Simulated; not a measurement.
# NiAgO2, a composed functional: a self-consistent calculation at fixed positions

Program: an electronic-structure code (development build), plane waves with its own PAW datasets. The cell matches entry 1509486 of the Crystallography Open Database, at 1.009 times its volume per atom.

## Input

Lengths are in Å, energies in eV and positions fractional. Keys for the starting density, mixing and convergence are left out.

```yaml
crystal:
  lattice:
    - [2.947582, 0.0, 0.0]
    - [-1.473791, 2.552682, 0.0]
    - [0.0, -1.701785, 6.141211]
  atoms:
    - { symbol: Ni, position: [0.5, 0.0, 0.5], spin: 2.0 }
    - { symbol: Ag, position: [0.0, 0.0, 0.0] }
    - { symbol: O, position: [0.1155, 0.231, 0.3465] }
    - { symbol: O, position: [0.8845, 0.769, 0.6535] }
kpoints:
  mp_grid: { grid: [7, 7, 3], shift: [0, 0, 0] }
magnetization:
  spin_polarized: true
scf:
  occupations: { method: fermi_dirac }
hamiltonian:
  pseudopotentials: { kind: paw }
  xc:
    exchange: hjs_pbesol
    correlation: pbesol
    exx: { coeff: 0.15, omega: 0.282 }
basis:
  ecutwfc: 420
```

## Result

- Free energy: -14466.1979 eV per cell, -3616.5495 eV per atom (its zero depends on the PAW datasets)
- Energy extrapolated to zero smearing: -14466.1750 eV per cell
- Valence electrons: 49
- k-points at the start of the run: 44
- Spin: collinear
- Total spin moment of the cell: about 1.0 μB

Electrons near each atom are the smooth valence density's integral over a sphere (radii in Å: Ni 1.38, Ag 1.40, O 0.95). The spheres may overlap, only waves up to 11 Å⁻¹ are summed, and the values aren't ionic charges. The spin moments are the program's own, from other spheres that don't overlap.

| Atom | Electrons | Spin moment, μB |
|---|---|---|
| Ni 1 | 18.44 | 0.98 |
| Ag 2 | 18.04 | -0.02 |
| O 3 | 5.63 | -0.01 |
| O 4 | 5.63 | -0.01 |

Long-wave Fourier components of the smooth valence density, as its integral over the cell times exp(-iG·r), in electrons:

| h k l | d, Å | Re | Im |
|---|---|---|---|
| 0 0 1 | 6.141 | -5.94 | 0.00 |
| 0 0 2 | 3.071 | 23.3 | 0.00 |
| 0 1 -1 | 2.529 | 4.44 | 0.00 |
| 1 0 0 | 2.529 | 4.44 | 0.00 |
| 1 -1 0 | 2.529 | 4.44 | 0.00 |
| 0 1 0 | 2.460 | 23.6 | 0.00 |
| 1 0 -1 | 2.460 | 23.6 | 0.00 |
| 1 -1 1 | 2.460 | 23.6 | 0.00 |
| 0 1 -2 | 2.233 | 14.3 | 0.00 |
| 1 0 1 | 2.233 | 14.3 | 0.00 |
| 1 -1 -1 | 2.233 | 14.3 | 0.00 |
| 0 1 1 | 2.098 | -7.49 | 0.00 |
| 1 0 -2 | 2.098 | -7.49 | 0.00 |
| 1 -1 2 | 2.098 | -7.49 | 0.00 |

This state isn't known to be the ground state.
